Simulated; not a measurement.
# S4K2Cr2, r2SCAN +U: a self-consistent calculation at fixed positions

Program: an electronic-structure code (development build), plane waves with its own PAW datasets. The cell is strained, with displaced atoms. It was generated, and needn't be a real material.

## Input

Lengths are in Å, energies in eV and positions fractional. Keys for the starting density, mixing and convergence are left out.

```yaml
crystal:
  lattice:
    - [5.570251, 3.192184, 0.042736]
    - [-1.81769, 3.124529, 0.01424]
    - [1.884527, 1.112156, 7.309681]
  atoms:
    - { symbol: S, position: [0.20553, 0.493574, 0.831493] }
    - { symbol: S, position: [0.68861, 0.964045, 0.834243] }
    - { symbol: S, position: [0.294639, 0.00616, 0.173037] }
    - { symbol: S, position: [0.738351, 0.499703, 0.173652] }
    - { symbol: K, position: [0.97802, 0.503736, 0.525547] }
    - { symbol: K, position: [0.507883, 0.044818, 0.505063] }
    - { symbol: Cr, position: [0.026336, 0.989328, 0.996233] }
    - { symbol: Cr, position: [0.503609, 0.459581, 0.985755] }
kpoints:
  mp_grid: { grid: [3, 5, 3], shift: [0.0, 0.0, 0.0] }
magnetization:
  spin_polarized: true
scf:
  occupations: { method: fermi_dirac }
hamiltonian:
  pseudopotentials: { kind: paw }
  xc: r2scan
  hubbard:
    projectors: atomic
    sites: [{ species: Cr, l: d, u: 2.83, j: 0.56 }]
basis:
  ecutwfc: 500
```

## Result

- Free energy: -13479.7599 eV per cell, -1684.9700 eV per atom (its zero depends on the PAW datasets)
- Energy extrapolated to zero smearing: -13479.7593 eV per cell
- Valence electrons: 70
- k-points at the start of the run: 23
- Spin: collinear
- Total spin moment of the cell: about 6.0 μB

Electrons near each atom are the smooth valence density's integral over a sphere (radii in Å: S 1.32, K 1.40, Cr 1.40). The spheres may overlap, only waves up to 11 Å⁻¹ are summed, and the values aren't ionic charges. The spin moments are the program's own, from other spheres that don't overlap.

| Atom | Electrons | Spin moment, μB |
|---|---|---|
| S 1 | 5.52 | -0.09 |
| S 2 | 5.52 | -0.09 |
| S 3 | 5.42 | -0.11 |
| S 4 | 5.37 | -0.13 |
| K 5 | 7.85 | 0.00 |
| K 6 | 7.88 | 0.00 |
| Cr 7 | 13.15 | 2.91 |
| Cr 8 | 13.52 | 2.69 |

Long-wave Fourier components of the smooth valence density, as the integral over the cell of the density times exp(-iG·r), in electrons:

| h k l | d, Å | Re | Im |
|---|---|---|---|
| 0 0 1 | 7.295 | 20.3 | 2.72 |
| 1 0 0 | 6.138 | -2.53 | -0.31 |
| 1 0 1 | 5.569 | -0.81 | -1.81 |
| 1 0 -1 | 4.137 | -0.97 | -3.67 |
| 0 0 2 | 3.647 | 24.1 | 0.42 |
| 1 0 2 | 3.639 | 0.95 | -2.56 |
| 0 1 0 | 3.615 | -0.01 | -2.92 |
| 0 1 1 | 3.249 | 0.08 | -1.58 |
| 0 1 -1 | 3.229 | 0.82 | 1.17 |
| 2 0 1 | 3.182 | 7.65 | -2.88 |
| 1 -1 0 | 3.126 | 6.62 | -6.84 |
| 1 1 0 | 3.103 | 5.44 | 1.90 |
| 2 0 0 | 3.069 | 18.9 | -5.02 |
| 1 -1 1 | 3.034 | 18.3 | -3.08 |

This state isn't known to be the ground state.
